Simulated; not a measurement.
# GdInAu2, r2SCAN: a self-consistent calculation at fixed positions

Program: an electronic-structure code (development build), plane waves with its own PAW datasets. The cell is a known structure type with other elements put in, at an estimated volume. It was generated, and needn't be a real material.

## Input

Lengths are in Å, energies in eV and positions fractional. Keys for the starting density, mixing and convergence are left out.

```yaml
crystal:
  lattice:
    - [0.0, 3.498555, 3.498555]
    - [3.498555, 0.0, 3.498555]
    - [3.498555, 3.498555, 0.0]
  atoms:
    - { symbol: Gd, position: [0.5, 0.5, 0.5] }
    - { symbol: In, position: [0.0, 0.0, 0.0] }
    - { symbol: Au, position: [0.25, 0.25, 0.25] }
    - { symbol: Au, position: [0.75, 0.75, 0.75] }
kpoints:
  mp_grid: { grid: [5, 5, 5], shift: [0.0, 0.0, 0.0] }
magnetization:
  spin_polarized: false
scf:
  occupations: { method: fermi_dirac }
  lower_state_search: standard
hamiltonian:
  pseudopotentials: { kind: paw }
  xc: r2scan
basis:
  ecutwfc: 500
```

## Result

- Free energy: -41280.1003 eV per cell, -10320.0251 eV per atom (its zero depends on the PAW datasets)
- Energy extrapolated to zero smearing: -41280.0245 eV per cell
- Valence electrons: 69
- k-points at the start of the run: 63 (the crystal's symmetry wasn't imposed)
- Spin: not polarised

Electrons near each atom are the smooth valence density's integral over a sphere (radii in Å: Gd 1.40, In 1.40, Au 1.40). The spheres may overlap, only waves up to 11 Å⁻¹ are summed, and the values aren't ionic charges.

| Atom | Electrons |
|---|---|
| Gd 1 | 15.88 |
| In 2 | 11.43 |
| Au 3 | 17.91 |
| Au 4 | 17.91 |

Long-wave Fourier components of the smooth valence density, as its integral over the cell times exp(-iG·r), in electrons:

| h k l | d, Å | Re | Im |
|---|---|---|---|
| 0 1 0 | 4.040 | -3.59 | 0.00 |
| 1 0 0 | 4.040 | -3.59 | 0.00 |
| 1 1 1 | 4.040 | -3.59 | 0.00 |
| 0 0 1 | 4.040 | -3.59 | 0.00 |
| 0 1 1 | 3.499 | -6.14 | 0.00 |
| 1 0 1 | 3.499 | -6.14 | 0.00 |
| 1 1 0 | 3.499 | -6.14 | 0.00 |
| 1 -1 0 | 2.474 | 34.1 | 0.00 |
| 0 1 -1 | 2.474 | 34.1 | 0.00 |
| 1 0 -1 | 2.474 | 34.1 | 0.00 |
| 1 1 2 | 2.474 | 34.1 | 0.00 |
| 1 2 1 | 2.474 | 34.1 | 0.00 |
| 2 1 1 | 2.474 | 34.1 | 0.00 |
| 1 -1 1 | 2.110 | -2.07 | 0.00 |

This state isn't known to be the ground state.
